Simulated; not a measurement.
# K2PtCl5, r2SCAN: a self-consistent calculation at fixed positions

Program: an electronic-structure code (development build), plane waves with its own PAW datasets. The cell is a crystal's, with a point defect. It was generated, and needn't be a real material.

## Input

Lengths are in Å, energies in eV and positions fractional. Keys for the starting density, mixing and convergence are left out.

```yaml
crystal:
  lattice:
    - [-0.040935, 4.84437, 5.108969]
    - [4.707759, 0.057325, 5.010709]
    - [4.740452, 4.778804, 0.024632]
  atoms:
    - { symbol: K, position: [0.254178, 0.231706, 0.267174] }
    - { symbol: K, position: [0.762612, 0.764345, 0.728494] }
    - { symbol: Pt, position: [0.983995, 0.994825, 0.975947] }
    - { symbol: Cl, position: [0.740035, 0.231947, 0.244426] }
    - { symbol: Cl, position: [0.210477, 0.756259, 0.283342] }
    - { symbol: Cl, position: [0.276678, 0.726554, 0.743846] }
    - { symbol: Cl, position: [0.239842, 0.273854, 0.736089] }
    - { symbol: Cl, position: [0.783343, 0.75221, 0.232099] }
kpoints:
  mp_grid: { grid: [3, 3, 3], shift: [0.0, 0.0, 0.0] }
magnetization:
  spin_polarized: false
scf:
  occupations: { method: fermi_dirac }
  lower_state_search: "off"
hamiltonian:
  pseudopotentials: { kind: paw }
  xc: r2scan
total_charge: 1
basis:
  ecutwfc: 500
```

## Result

- Free energy: -21051.9789 eV per cell, -2631.4974 eV per atom (its zero depends on the PAW datasets)
- Energy extrapolated to zero smearing: -21051.9207 eV per cell
- Valence electrons: 70
- k-points at the start of the run: 14
- Spin: not polarised

Electrons near each atom are the smooth valence density's integral over a sphere (radii in Å: K 1.40, Pt 1.40, Cl 1.28). The spheres may overlap, only waves up to 11 Å⁻¹ are summed, and the values aren't ionic charges.

| Atom | Electrons |
|---|---|
| K 1 | 7.78 |
| K 2 | 7.79 |
| Pt 3 | 16.70 |
| Cl 4 | 6.13 |
| Cl 5 | 5.99 |
| Cl 6 | 6.12 |
| Cl 7 | 6.07 |
| Cl 8 | 6.22 |

Long-wave Fourier components of the smooth valence density, as its integral over the cell times exp(-iG·r), in electrons:

| h k l | d, Å | Re | Im |
|---|---|---|---|
| 1 0 0 | 5.680 | 17.2 | -4.23 |
| 1 1 1 | 5.618 | 16.2 | -1.54 |
| 0 0 1 | 5.582 | 12.2 | -3.37 |
| 0 1 0 | 5.533 | 15.8 | 6.23 |
| 1 1 0 | 5.046 | 5.90 | 6.18 |
| 1 0 1 | 4.782 | 16.3 | 3.98 |
| 0 1 1 | 4.744 | 5.51 | -0.65 |
| 2 1 1 | 3.515 | 18.6 | 4.12 |
| 1 0 -1 | 3.483 | 10.4 | 2.64 |
| 1 2 1 | 3.431 | 10.3 | 2.52 |
| 0 1 -1 | 3.428 | 18.7 | 0.23 |
| 1 -1 0 | 3.370 | 18.9 | 0.37 |
| 1 1 2 | 3.365 | 17.8 | 4.77 |
| 2 1 0 | 3.045 | 7.54 | -0.10 |

This state isn't known to be the ground state.
